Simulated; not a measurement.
# Ni2SmP2, RPBE: a self-consistent calculation at fixed positions

Program: an electronic-structure code (development build), plane waves with its own PAW datasets. The cell is a slab in vacuum. It was generated, and needn't be a real material.

## Input

Lengths are in Å, energies in eV and positions fractional. Keys for the starting density, mixing and convergence are left out.

```yaml
crystal:
  lattice:
    - [4.093052, 0.0, 0.0]
    - [0.141828, 3.979207, 0.0]
    - [0.0, 0.0, 20.42460635]
  atoms:
    - { symbol: Ni, position: [0.064178, 0.567604, 0.53076169], spin: 2.0 }
    - { symbol: Ni, position: [0.56443, 0.05394, 0.52844857], spin: 2.0 }
    - { symbol: Sm, position: [0.04122, 0.052093, 0.41616469], spin: 5.0 }
    - { symbol: P, position: [0.53982, 0.564796, 0.48600089], spin: 0.0 }
    - { symbol: P, position: [0.990903, 0.067547, 0.58383531], spin: 0.0 }
kpoints:
  mp_grid: { grid: [5, 5, 1], shift: [0.5, 0.0, 0.0] }
magnetization:
  spin_polarized: true
scf:
  occupations: { method: fermi_dirac }
hamiltonian:
  pseudopotentials: { kind: paw }
  xc: rpbe
efield:
  axis: 3
  dipole_correction: true
basis:
  ecutwfc: 420
```

## Result

- Free energy: -21464.2875 eV per cell, -4292.8575 eV per atom (its zero depends on the PAW datasets)
- Energy extrapolated to zero smearing: -21464.1122 eV per cell
- Valence electrons: 62
- k-points at the start of the run: 13
- Spin: collinear
- Total spin moment of the cell: about 6.6 μB

Electrons near each atom are the smooth valence density's integral over a sphere (radii in Å: Ni 1.38, Sm 1.40, P 1.39). The spheres may overlap, only waves up to 11 Å⁻¹ are summed, and the values aren't ionic charges. The spin moments are the program's own, from other spheres that don't overlap.

| Atom | Electrons | Spin moment, μB |
|---|---|---|
| Ni 1 | 18.02 | 0.06 |
| Ni 2 | 18.16 | 0.07 |
| Sm 3 | 13.76 | 5.77 |
| P 4 | 5.04 | -0.02 |
| P 5 | 4.67 | 0.04 |

Long-wave Fourier components of the smooth valence density, as the integral over the cell of the density times exp(-iG·r), in electrons:

| h k l | d, Å | Re | Im |
|---|---|---|---|
| 0 0 1 | 20.425 | -57.8 | 0.79 |
| 0 0 2 | 10.212 | 46.8 | -2.97 |
| 0 0 3 | 6.808 | -32.6 | 7.08 |
| 0 0 4 | 5.106 | 19.0 | -12.7 |
| 1 0 0 | 4.090 | 10.7 | -1.90 |
| 0 0 5 | 4.085 | -8.73 | 19.0 |
| 1 0 1 | 4.011 | -10.1 | -1.89 |
| 1 0 -1 | 4.011 | -7.46 | 4.95 |
| 0 1 0 | 3.979 | 10.6 | -2.27 |
| 0 1 1 | 3.906 | -10.3 | -2.03 |
| 0 1 -1 | 3.906 | -7.54 | 5.38 |
| 1 0 2 | 3.797 | 5.94 | 5.20 |
| 1 0 -2 | 3.797 | 1.57 | -6.28 |
| 0 1 2 | 3.708 | 6.72 | 6.15 |

This state isn't known to be the ground state. An open f shell has many self-consistent states, and a run often ends in a higher one.
